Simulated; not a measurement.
# Si8Li3Ca5, r2SCAN: a self-consistent calculation at fixed positions

Program: an electronic-structure code (development build), plane waves with its own PAW datasets. The cell is a crystal's, with a point defect. It was generated, and needn't be a real material.

## Input

Lengths are in Å, energies in eV and positions fractional. Keys for the starting density, mixing and convergence are left out.

```yaml
crystal:
  lattice:
    - [8.141246, -0.072983, -0.099523]
    - [-0.034754, 3.914309, 0.129026]
    - [-0.13332, 0.36297, 11.181383]
  atoms:
    - { symbol: Si, position: [0.214371, 0.264052, 0.430267] }
    - { symbol: Si, position: [0.299164, 0.772532, 0.924991] }
    - { symbol: Si, position: [0.726078, 0.241073, 0.066728] }
    - { symbol: Si, position: [0.786158, 0.746091, 0.56405] }
    - { symbol: Li, position: [0.020647, 0.239311, 0.622952] }
    - { symbol: Ca, position: [0.505089, 0.734827, 0.107851] }
    - { symbol: Li, position: [0.482896, 0.227211, 0.88724] }
    - { symbol: Li, position: [0.99316, 0.724322, 0.383347] }
    - { symbol: Si, position: [0.675456, 0.282355, 0.66881] }
    - { symbol: Si, position: [0.844215, 0.762371, 0.174973] }
    - { symbol: Si, position: [0.160608, 0.241184, 0.811188] }
    - { symbol: Si, position: [0.325631, 0.71606, 0.326168] }
    - { symbol: Ca, position: [0.13554, 0.243706, 0.138006] }
    - { symbol: Ca, position: [0.349818, 0.726524, 0.645722] }
    - { symbol: Ca, position: [0.614208, 0.247941, 0.369221] }
    - { symbol: Ca, position: [0.87678, 0.71288, 0.873361] }
kpoints:
  mp_grid: { grid: [3, 5, 2], shift: [0.0, 0.0, 0.5] }
magnetization:
  spin_polarized: false
scf:
  occupations: { method: fermi_dirac, width: 0.1482 }
  lower_state_search: "off"
hamiltonian:
  pseudopotentials: { kind: paw }
  xc: r2scan
basis:
  ecutwfc: 500
```

## Result

- Free energy: -14841.1874 eV per cell, -927.5742 eV per atom (its zero depends on the PAW datasets)
- Energy extrapolated to zero smearing: -14841.0211 eV per cell
- Valence electrons: 91
- k-points at the start of the run: 15
- Spin: not polarised

Electrons near each atom are the smooth valence density's integral over a sphere (radii in Å: Si 1.40, Li 1.40, Ca 1.40). The spheres may overlap, only waves up to 11 Å⁻¹ are summed, and the values aren't ionic charges.

| Atom | Electrons |
|---|---|
| Si 1 | 3.30 |
| Si 2 | 3.32 |
| Si 3 | 3.40 |
| Si 4 | 3.25 |
| Li 5 | 2.81 |
| Ca 6 | 8.74 |
| Li 7 | 2.87 |
| Li 8 | 2.75 |
| Si 9 | 3.23 |
| Si 10 | 3.29 |
| Si 11 | 3.25 |
| Si 12 | 3.38 |
| Ca 13 | 8.38 |
| Ca 14 | 8.37 |
| Ca 15 | 8.37 |
| Ca 16 | 8.36 |

Long-wave Fourier components of the smooth valence density, as its integral over the cell times exp(-iG·r), in electrons:

| h k l | d, Å | Re | Im |
|---|---|---|---|
| 0 0 1 | 11.161 | 5.38 | -3.73 |
| 1 0 0 | 8.139 | -5.39 | -2.01 |
| 1 0 -1 | 6.650 | 1.99 | -3.52 |
| 1 0 1 | 6.504 | 4.17 | 5.08 |
| 0 0 2 | 5.580 | -1.17 | -5.21 |
| 1 0 -2 | 4.653 | 5.94 | -0.84 |
| 1 0 2 | 4.553 | -9.08 | 6.37 |
| 2 0 0 | 4.069 | 0.19 | 0.02 |
| 0 1 0 | 3.908 | -3.12 | 4.44 |
| 2 0 -1 | 3.852 | 20.0 | 6.28 |
| 2 0 1 | 3.795 | -11.0 | -2.51 |
| 0 1 1 | 3.765 | -6.88 | 3.37 |
| 0 0 3 | 3.720 | -0.73 | -5.06 |
| 0 1 -1 | 3.615 | 7.76 | 5.39 |

This state isn't known to be the ground state.
